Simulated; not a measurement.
# ScO2Cu, r2SCANh: a self-consistent calculation at fixed positions

Program: an electronic-structure code (development build), plane waves with its own PAW datasets. The cell is a known structure type with other elements put in, at an estimated volume. It was generated, and needn't be a real material.

## Input

Lengths are in Å, energies in eV and positions fractional. Keys for the starting density, mixing and convergence are left out.

```yaml
crystal:
  lattice:
    - [0.0, -1.5379619, 2.55701171]
    - [0.72439486, -1.35667016, -2.55701171]
    - [5.42115594, 1.35667016, 2.55701171]
  atoms:
    - { symbol: Sc, position: [0.5, 0.5, 0.5] }
    - { symbol: O, position: [0.88, 0.12, 0.36] }
    - { symbol: O, position: [0.12, 0.88, 0.64] }
    - { symbol: Cu, position: [0.0, 0.0, 0.0], spin: 1.0 }
kpoints:
  mp_grid: { grid: [4, 4, 2], shift: [0, 0, 0] }
magnetization:
  spin_polarized: true
scf:
  occupations: { method: fermi_dirac, width: 0.0144 }
hamiltonian:
  pseudopotentials: { kind: paw }
  xc: r2scanh
basis:
  ecutwfc: 500
```

## Result

The hybrid ran on the mesh above. Its free energy and density were then corrected to a 7×7×3 mesh, by adding the change that an r2SCAN run showed between the two meshes.

- Free energy: -9909.9418 eV per cell, -2477.4854 eV per atom (its zero depends on the PAW datasets)
- Valence electrons: 42
- k-points at the start of the run: 14
- Spin: collinear, with every site's spin moment under 0.01 μB

Electrons near each atom are the smooth valence density's integral over a sphere (radii in Å: Sc 1.40, O 0.95, Cu 1.40). The spheres may overlap, only waves up to 11 Å⁻¹ are summed, and the values aren't ionic charges.

| Atom | Electrons |
|---|---|
| Sc 1 | 11.51 |
| O 2 | 5.94 |
| O 3 | 5.94 |
| Cu 4 | 18.18 |

Long-wave Fourier components of the smooth valence density, as its integral over the cell times exp(-iG·r), in electrons:

| h k l | d, Å | Re | Im |
|---|---|---|---|
| 0 0 1 | 5.899 | 1.05 | 0.00 |
| 0 0 2 | 2.950 | 19.1 | 0.00 |
| 1 0 0 | 2.557 | 13.9 | 0.00 |
| 0 1 0 | 2.557 | 13.9 | 0.00 |
| 1 -1 1 | 2.557 | 13.9 | 0.00 |
| 0 1 -1 | 2.481 | 19.0 | 0.00 |
| 1 0 1 | 2.481 | 19.0 | 0.00 |
| 1 -1 0 | 2.481 | 19.0 | 0.00 |
| 0 1 1 | 2.231 | 10.1 | 0.00 |
| 1 0 -1 | 2.231 | 10.1 | 0.00 |
| 1 -1 2 | 2.231 | 10.1 | 0.00 |
| 1 0 2 | 2.087 | 2.19 | 0.00 |
| 1 -1 -1 | 2.087 | 2.19 | 0.00 |
| 0 1 -2 | 2.087 | 2.19 | 0.00 |

This state isn't known to be the ground state.
